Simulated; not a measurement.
# Cd2Cl4, ωPBEh: a self-consistent calculation at fixed positions

Program: an electronic-structure code (development build), plane waves with its own PAW datasets. The cell is a crystal's, with a point defect. It was generated, and needn't be a real material.

## Input

Lengths are in Å, energies in eV and positions fractional. Keys for the starting density, mixing and convergence are left out.

```yaml
crystal:
  lattice:
    - [-4.989579, -3.657268, 0.001376]
    - [0.002962, 2.019189, -3.249654]
    - [2.353244, -5.281369, -3.249519]
  atoms:
    - { symbol: Cd, position: [0.965213, 0.983252, 0.021371] }
    - { symbol: Cl, position: [0.007059, 0.491046, 0.523679] }
    - { symbol: Cl, position: [0.231454, 0.592918, 0.109422] }
    - { symbol: Cl, position: [0.237927, 0.119489, 0.599496] }
    - { symbol: Cd, position: [0.770532, 0.839433, 0.350356] }
    - { symbol: Cl, position: [0.753617, 0.319226, 0.883853] }
kpoints:
  mp_grid: { grid: [2, 3, 2], shift: [0, 0, 0] }
magnetization:
  spin_polarized: false
scf:
  occupations: { method: fermi_dirac }
hamiltonian:
  pseudopotentials: { kind: paw }
  xc: wpbeh
total_charge: 2
basis:
  ecutwfc: 420
```

## Result

The hybrid ran on the mesh above. Its free energy and density were then corrected to a 3×5×3 mesh, by adding the change that a PBE run showed between the two meshes.

- Free energy: -20843.1255 eV per cell, -3473.8542 eV per atom (its zero depends on the PAW datasets)
- Valence electrons: 66
- k-points at the start of the run: 8
- Spin: not polarised

Electrons near each atom are the smooth valence density's integral over a sphere (radii in Å: Cd 1.40, Cl 1.28). The spheres may overlap, only waves up to 11 Å⁻¹ are summed, and the values aren't ionic charges.

| Atom | Electrons |
|---|---|
| Cd 1 | 18.76 |
| Cl 2 | 5.93 |
| Cl 3 | 5.99 |
| Cl 4 | 5.94 |
| Cd 5 | 18.50 |
| Cl 6 | 6.03 |

Long-wave Fourier components of the smooth valence density, as its integral over the cell times exp(-iG·r), in electrons:

| h k l | d, Å | Re | Im |
|---|---|---|---|
| 0 0 1 | 6.508 | 5.77 | -12.3 |
| 1 0 0 | 5.766 | 26.2 | 15.1 |
| 1 0 1 | 4.800 | 19.9 | -5.11 |
| 1 0 -1 | 3.953 | 0.02 | 1.35 |
| 1 -1 0 | 3.635 | 20.7 | 6.97 |
| 0 1 0 | 3.628 | 16.4 | 9.41 |
| 1 -1 1 | 3.263 | 12.5 | -10.9 |
| 0 0 2 | 3.254 | 15.1 | 5.02 |
| 0 1 1 | 3.249 | 22.1 | -10.1 |
| 1 0 2 | 3.102 | -6.64 | -6.25 |
| 0 1 -1 | 3.094 | -7.34 | 1.79 |
| 1 -1 -1 | 3.090 | -5.66 | 12.5 |
| 2 0 0 | 2.883 | -7.01 | 7.79 |
| 2 0 1 | 2.847 | 17.0 | 10.7 |

This state isn't known to be the ground state.
